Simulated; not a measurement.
# Ga4Pt2Y2, PBE: a self-consistent calculation at fixed positions

Program: an electronic-structure code (development build), plane waves with its own PAW datasets. The cell is a known structure type with other elements put in, then strained and with its atoms displaced. It was generated, and needn't be a real material.

## Input

Lengths are in Å, energies in eV and positions fractional. Keys for the starting density, mixing and convergence are left out.

```yaml
crystal:
  lattice:
    - [4.235557, -0.00996, 0.015212]
    - [2.129895, -5.163902, 0.020005]
    - [-0.024377, 0.016335, -6.814418]
  atoms:
    - { symbol: Ga, position: [0.357858, 0.288023, 0.944912] }
    - { symbol: Ga, position: [0.642513, 0.715965, 0.444509] }
    - { symbol: Ga, position: [0.639171, 0.722969, 0.055318] }
    - { symbol: Ga, position: [0.348389, 0.291106, 0.552059] }
    - { symbol: Pt, position: [0.798022, 0.413488, 0.753502] }
    - { symbol: Pt, position: [0.211372, 0.583617, 0.254733] }
    - { symbol: "Y", position: [0.062897, 0.862423, 0.753814] }
    - { symbol: "Y", position: [0.921956, 0.140419, 0.246498] }
kpoints:
  mp_grid: { grid: [5, 4, 3], shift: [0.0, 0.0, 0.5] }
magnetization:
  spin_polarized: false
scf:
  occupations: { method: fermi_dirac, width: 0.0453 }
  lower_state_search: "off"
hamiltonian:
  pseudopotentials: { kind: paw }
  xc: pbe
basis:
  ecutwfc: 420
```

## Result

- Free energy: -47882.6806 eV per cell, -5985.3351 eV per atom (its zero depends on the PAW datasets)
- Energy extrapolated to zero smearing: -47882.6746 eV per cell
- Valence electrons: 110
- k-points at the start of the run: 31
- Spin: not polarised

Electrons near each atom are the smooth valence density's integral over a sphere (radii in Å: Ga 1.40, Pt 1.40, Y 1.40). The spheres may overlap, only waves up to 11 Å⁻¹ are summed, and the values aren't ionic charges.

| Atom | Electrons |
|---|---|
| Ga 1 | 12.22 |
| Ga 2 | 12.21 |
| Ga 3 | 12.20 |
| Ga 4 | 12.22 |
| Pt 5 | 17.23 |
| Pt 6 | 17.24 |
| Y 7 | 8.87 |
| Y 8 | 8.87 |

Long-wave Fourier components of the smooth valence density, as its integral over the cell times exp(-iG·r), in electrons:

| h k l | d, Å | Re | Im |
|---|---|---|---|
| 0 0 1 | 6.814 | 0.23 | -0.26 |
| 0 1 0 | 5.159 | -25.2 | -0.06 |
| 0 1 -1 | 4.123 | -15.9 | -0.14 |
| 0 1 1 | 4.104 | 17.7 | -0.37 |
| 1 1 0 | 3.925 | -6.82 | 0.59 |
| 1 0 0 | 3.912 | -6.11 | -0.09 |
| 1 1 -1 | 3.413 | -7.98 | 0.17 |
| 0 0 2 | 3.407 | -6.12 | 1.59 |
| 1 0 -1 | 3.400 | 7.69 | -0.39 |
| 1 1 1 | 3.389 | 8.67 | -0.72 |
| 1 0 1 | 3.385 | -8.27 | 2.13 |
| 0 1 -2 | 2.849 | 5.63 | 1.27 |
| 0 1 2 | 2.837 | 5.38 | -0.97 |
| 1 2 0 | 2.676 | 19.0 | -0.92 |

This state isn't known to be the ground state.
